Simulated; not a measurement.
# HfSn, PBE: a self-consistent calculation at fixed positions

Program: an electronic-structure code (development build), plane waves with its own PAW datasets. The cell is a known structure type with other elements put in, at an estimated volume. It was generated, and needn't be a real material.

## Input

Lengths are in Å, energies in eV and positions fractional. Keys for the starting density, mixing and convergence are left out.

```yaml
crystal:
  lattice:
    - [0.0, 2.909281, 2.909281]
    - [2.909281, 0.0, 2.909281]
    - [2.909281, 2.909281, 0.0]
  atoms:
    - { symbol: Hf, position: [0.0, 0.0, 0.0] }
    - { symbol: Sn, position: [0.5, 0.5, 0.5] }
kpoints:
  mp_grid: { grid: [5, 5, 5], shift: [0.0, 0.0, 0.0] }
magnetization:
  spin_polarized: false
scf:
  occupations: { method: fermi_dirac }
  lower_state_search: "off"
hamiltonian:
  pseudopotentials: { kind: paw }
  xc: pbe
basis:
  ecutwfc: 420
```

## Result

- Free energy: -21745.7669 eV per cell, -10872.8835 eV per atom (its zero depends on the PAW datasets)
- Energy extrapolated to zero smearing: -21745.7481 eV per cell
- Valence electrons: 40
- k-points at the start of the run: 10
- Spin: not polarised

Electrons near each atom are the smooth valence density's integral over a sphere (radii in Å: Hf 1.40, Sn 1.40). The spheres may overlap, only waves up to 11 Å⁻¹ are summed, and the values aren't ionic charges.

| Atom | Electrons |
|---|---|
| Hf 1 | 23.86 |
| Sn 2 | 12.56 |

Long-wave Fourier components of the smooth valence density, as its integral over the cell times exp(-iG·r), in electrons:

| h k l | d, Å | Re | Im |
|---|---|---|---|
| 0 0 1 | 3.359 | 9.56 | 0.00 |
| 0 1 0 | 3.359 | 9.56 | 0.00 |
| 1 0 0 | 3.359 | 9.56 | 0.00 |
| 1 1 1 | 3.359 | 9.56 | 0.00 |
| 0 1 1 | 2.909 | 24.9 | 0.00 |
| 1 0 1 | 2.909 | 24.9 | 0.00 |
| 1 1 0 | 2.909 | 24.9 | 0.00 |
| 0 1 -1 | 2.057 | 17.9 | 0.00 |
| 1 0 -1 | 2.057 | 17.9 | 0.00 |
| 1 1 2 | 2.057 | 17.9 | 0.00 |
| 1 2 1 | 2.057 | 17.9 | 0.00 |
| 1 -1 0 | 2.057 | 17.9 | 0.00 |
| 2 1 1 | 2.057 | 17.9 | 0.00 |
| 0 1 2 | 1.754 | 6.02 | 0.00 |

This state isn't known to be the ground state.
